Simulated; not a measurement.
# Si2Ag2SrRb2F6Br2, PBE: a self-consistent calculation at fixed positions

Program: an electronic-structure code (development build), plane waves with its own PAW datasets. The cell is a stack of two films. It was generated, and needn't be a real material.

## Input

Lengths are in Å, energies in eV and positions fractional. Keys for the starting density, mixing and convergence are left out.

```yaml
crystal:
  lattice:
    - [4.449325, 0.049713, -0.047544]
    - [0.049713, 4.382488, 0.015668]
    - [-0.156735, 0.051651, 14.916702]
  atoms:
    - { symbol: Si, position: [0.923588, 0.778191, 0.207705] }
    - { symbol: Si, position: [0.917272, 0.77591, 0.051009] }
    - { symbol: Ag, position: [0.40716, 0.780398, 0.305541] }
    - { symbol: Ag, position: [0.910948, 0.282064, 0.304624] }
    - { symbol: Sr, position: [0.407095, 0.285844, 0.1291] }
    - { symbol: Rb, position: [0.587693, 0.776336, 0.59004] }
    - { symbol: Rb, position: [0.591196, 0.765139, 0.905772] }
    - { symbol: F, position: [0.60247, 0.26664, 0.436345] }
    - { symbol: F, position: [0.591191, 0.277671, 0.74625] }
    - { symbol: F, position: [0.09796, 0.761638, 0.437817] }
    - { symbol: F, position: [0.091216, 0.771235, 0.745643] }
    - { symbol: F, position: [0.10413, 0.273825, 0.593843] }
    - { symbol: F, position: [0.077538, 0.26709, 0.901178] }
    - { symbol: Br, position: [0.0952, 0.25256, 0.43903] }
    - { symbol: Br, position: [0.101138, 0.274097, 0.744475] }
kpoints:
  mp_grid: { grid: [4, 4, 2], shift: [0.0, 0.0, 0.0] }
magnetization:
  spin_polarized: false
scf:
  occupations: { method: fermi_dirac }
  lower_state_search: "off"
hamiltonian:
  pseudopotentials: { kind: paw }
  xc: pbe
basis:
  ecutwfc: 420
```

## Result

- Free energy: -36941.3849 eV per cell, -2462.7590 eV per atom (its zero depends on the PAW datasets)
- Energy extrapolated to zero smearing: -36941.2300 eV per cell
- Valence electrons: 130
- k-points at the start of the run: 20
- Spin: not polarised

Electrons near each atom are the smooth valence density's integral over a sphere (radii in Å: Si 1.40, Ag 1.40, Sr 1.40, Rb 1.40, F 0.96, Br 1.40). The spheres may overlap, only waves up to 11 Å⁻¹ are summed, and the values aren't ionic charges.

| Atom | Electrons |
|---|---|
| Si 1 | 3.37 |
| Si 2 | 3.19 |
| Ag 3 | 17.98 |
| Ag 4 | 18.40 |
| Sr 5 | 8.03 |
| Rb 6 | 7.44 |
| Rb 7 | 7.52 |
| F 8 | 6.64 |
| F 9 | 6.61 |
| F 10 | 6.64 |
| F 11 | 6.60 |
| F 12 | 6.61 |
| F 13 | 6.59 |
| Br 14 | 6.36 |
| Br 15 | 5.85 |

Long-wave Fourier components of the smooth valence density, as its integral over the cell times exp(-iG·r), in electrons:

| h k l | d, Å | Re | Im |
|---|---|---|---|
| 0 0 1 | 14.914 | -21.3 | -16.8 |
| 0 0 2 | 7.457 | -22.5 | 23.3 |
| 0 0 3 | 4.971 | 15.4 | 2.76 |
| 1 0 0 | 4.448 | 6.58 | -7.18 |
| 0 1 0 | 4.382 | -2.11 | -11.3 |
| 1 0 -1 | 4.287 | -4.92 | -1.82 |
| 1 0 1 | 4.238 | -3.75 | 5.92 |
| 0 1 1 | 4.212 | 1.11 | 2.19 |
| 0 1 -1 | 4.196 | -1.82 | 2.49 |
| 1 0 -2 | 3.856 | 0.89 | -4.70 |
| 0 1 2 | 3.790 | -0.34 | 1.96 |
| 1 0 2 | 3.784 | -2.25 | 6.74 |
| 0 1 -2 | 3.766 | 1.97 | 0.68 |
| 0 0 4 | 3.728 | 0.29 | -11.3 |

This state isn't known to be the ground state.
